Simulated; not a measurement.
# SmPd3B, a composed functional: a self-consistent calculation at fixed positions

Program: an electronic-structure code (development build), plane waves with its own PAW datasets. The cell is a known structure type with other elements put in, at an estimated volume. It was generated, and needn't be a real material.

## Input

Lengths are in Å, energies in eV and positions fractional. Keys for the starting density, mixing and convergence are left out.

```yaml
crystal:
  lattice:
    - [4.200315, 0.0, 0.0]
    - [0.0, 4.200315, 0.0]
    - [0.0, 0.0, 4.200315]
  atoms:
    - { symbol: Sm, position: [0.0, 0.0, 0.0], spin: 5.0 }
    - { symbol: Pd, position: [0.0, 0.5, 0.5], spin: 1.0 }
    - { symbol: Pd, position: [0.5, 0.0, 0.5], spin: 1.0 }
    - { symbol: Pd, position: [0.5, 0.5, 0.0], spin: 1.0 }
    - { symbol: B, position: [0.5, 0.5, 0.5], spin: 0.0 }
kpoints:
  mp_grid: { grid: [4, 4, 4], shift: [0, 0, 0] }
magnetization:
  spin_polarized: true
scf:
  occupations: { method: fermi_dirac }
hamiltonian:
  pseudopotentials: { kind: paw }
  xc:
    exchange: pbe
    correlation: pbe
    exx: [{ coeff: 0.266, omega: 0.517 }, { coeff: 0.066 }]
basis:
  ecutwfc: 420
```

## Result

- Free energy: -29330.7835 eV per cell, -5866.1567 eV per atom (its zero depends on the PAW datasets)
- Energy extrapolated to zero smearing: -29330.7183 eV per cell
- Valence electrons: 73
- k-points at the start of the run: 10
- Spin: collinear
- Total spin moment of the cell: about 5.7 μB

Electrons near each atom are the smooth valence density's integral over a sphere (radii in Å: Sm 1.40, Pd 1.40, B 1.15). The spheres may overlap, only waves up to 11 Å⁻¹ are summed, and the values aren't ionic charges. The spin moments are the program's own, from other spheres that don't overlap.

| Atom | Electrons | Spin moment, μB |
|---|---|---|
| Sm 1 | 13.76 | 5.30 |
| Pd 2 | 17.66 | 0.04 |
| Pd 3 | 17.66 | 0.03 |
| Pd 4 | 17.66 | 0.04 |
| B 5 | 3.28 | 0.03 |

Long-wave Fourier components of the smooth valence density, as its integral over the cell times exp(-iG·r), in electrons:

| h k l | d, Å | Re | Im |
|---|---|---|---|
| 0 0 1 | 4.200 | -5.05 | 0.00 |
| 0 1 0 | 4.200 | -5.04 | 0.00 |
| 1 0 0 | 4.200 | -5.04 | 0.00 |
| 0 1 1 | 2.970 | -1.74 | 0.00 |
| 0 1 -1 | 2.970 | -1.74 | 0.00 |
| 1 0 1 | 2.970 | -1.74 | 0.00 |
| 1 0 -1 | 2.970 | -1.74 | 0.00 |
| 1 1 0 | 2.970 | -1.74 | 0.00 |
| 1 -1 0 | 2.970 | -1.74 | 0.00 |
| 1 1 1 | 2.425 | 34.5 | 0.00 |
| 1 1 -1 | 2.425 | 34.5 | 0.00 |
| 1 -1 1 | 2.425 | 34.5 | 0.00 |
| 1 -1 -1 | 2.425 | 34.5 | 0.00 |
| 0 0 2 | 2.100 | 29.9 | 0.00 |

This state isn't known to be the ground state. An open f shell has many self-consistent states, and a run often ends in a higher one.
